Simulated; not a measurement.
# Na2B2F8, a composed functional: a self-consistent calculation at fixed positions

Program: an electronic-structure code (development build), plane waves with its own PAW datasets. The cell is a slab in vacuum. It was generated, and needn't be a real material.

## Input

Lengths are in Å, energies in eV and positions fractional. Keys for the starting density, mixing and convergence are left out.

```yaml
crystal:
  lattice:
    - [4.577311, 0.0, 0.0]
    - [-0.165379, -6.726406, 0.0]
    - [0.0, 0.0, 13.50721]
  atoms:
    - { symbol: Na, position: [0.704349, 0.736176, 0.292616] }
    - { symbol: Na, position: [0.372217, 0.249448, 0.055929] }
    - { symbol: B, position: [0.172824, 0.741514, 0.11708] }
    - { symbol: B, position: [0.871539, 0.233795, 0.23735] }
    - { symbol: F, position: [0.310969, 0.905259, 0.080465] }
    - { symbol: F, position: [0.776819, 0.401349, 0.285311] }
    - { symbol: F, position: [0.75625, 0.101175, 0.281992] }
    - { symbol: F, position: [0.318992, 0.590291, 0.076376] }
    - { symbol: F, position: [0.223916, 0.740646, 0.214373] }
    - { symbol: F, position: [0.840506, 0.23056, 0.130431] }
    - { symbol: F, position: [0.19687, 0.229354, 0.252404] }
    - { symbol: F, position: [0.899881, 0.747396, 0.111646] }
kpoints:
  mp_grid: { grid: [4, 3, 1], shift: [0.5, 0.0, 0.0] }
magnetization:
  spin_polarized: false
scf:
  occupations: { method: fermi_dirac, width: 0.0767 }
  lower_state_search: "off"
hamiltonian:
  pseudopotentials: { kind: paw }
  xc: { exchange: r2scan, correlation: pbe }
basis:
  ecutwfc: 500
```

## Result

- Free energy: -9780.0973 eV per cell, -815.0081 eV per atom (its zero depends on the PAW datasets)
- Energy extrapolated to zero smearing: -9780.0973 eV per cell
- Valence electrons: 80
- k-points at the start of the run: 6
- Spin: not polarised

Electrons near each atom are the smooth valence density's integral over a sphere (radii in Å: Na 1.40, B 1.15, F 0.96). The spheres may overlap, only waves up to 11 Å⁻¹ are summed, and the values aren't ionic charges.

| Atom | Electrons |
|---|---|
| Na 1 | 8.15 |
| Na 2 | 8.16 |
| B 3 | 7.88 |
| B 4 | 6.91 |
| F 5 | 6.94 |
| F 6 | 6.91 |
| F 7 | 7.06 |
| F 8 | 6.94 |
| F 9 | 6.96 |
| F 10 | 6.86 |
| F 11 | 6.83 |
| F 12 | 7.01 |

Long-wave Fourier components of the smooth valence density, as its integral over the cell times exp(-iG·r), in electrons:

| h k l | d, Å | Re | Im |
|---|---|---|---|
| 0 0 1 | 13.507 | 29.1 | -59.7 |
| 0 0 2 | 6.754 | -20.0 | -25.8 |
| 0 1 0 | 6.726 | 0.43 | -0.48 |
| 0 1 1 | 6.021 | -0.29 | 1.89 |
| 0 1 -1 | 6.021 | 1.32 | 2.88 |
| 0 1 2 | 4.766 | 4.33 | 1.54 |
| 0 1 -2 | 4.766 | -5.21 | 3.77 |
| 1 0 0 | 4.576 | 2.68 | -0.89 |
| 0 0 3 | 4.502 | 4.56 | -1.62 |
| 1 0 1 | 4.334 | 4.18 | -21.2 |
| 1 0 -1 | 4.334 | -8.05 | -9.93 |
| 1 -1 0 | 3.827 | -4.96 | -0.24 |
| 1 0 2 | 3.788 | -25.1 | -19.3 |
| 1 0 -2 | 3.788 | 6.91 | -14.2 |

This state isn't known to be the ground state.
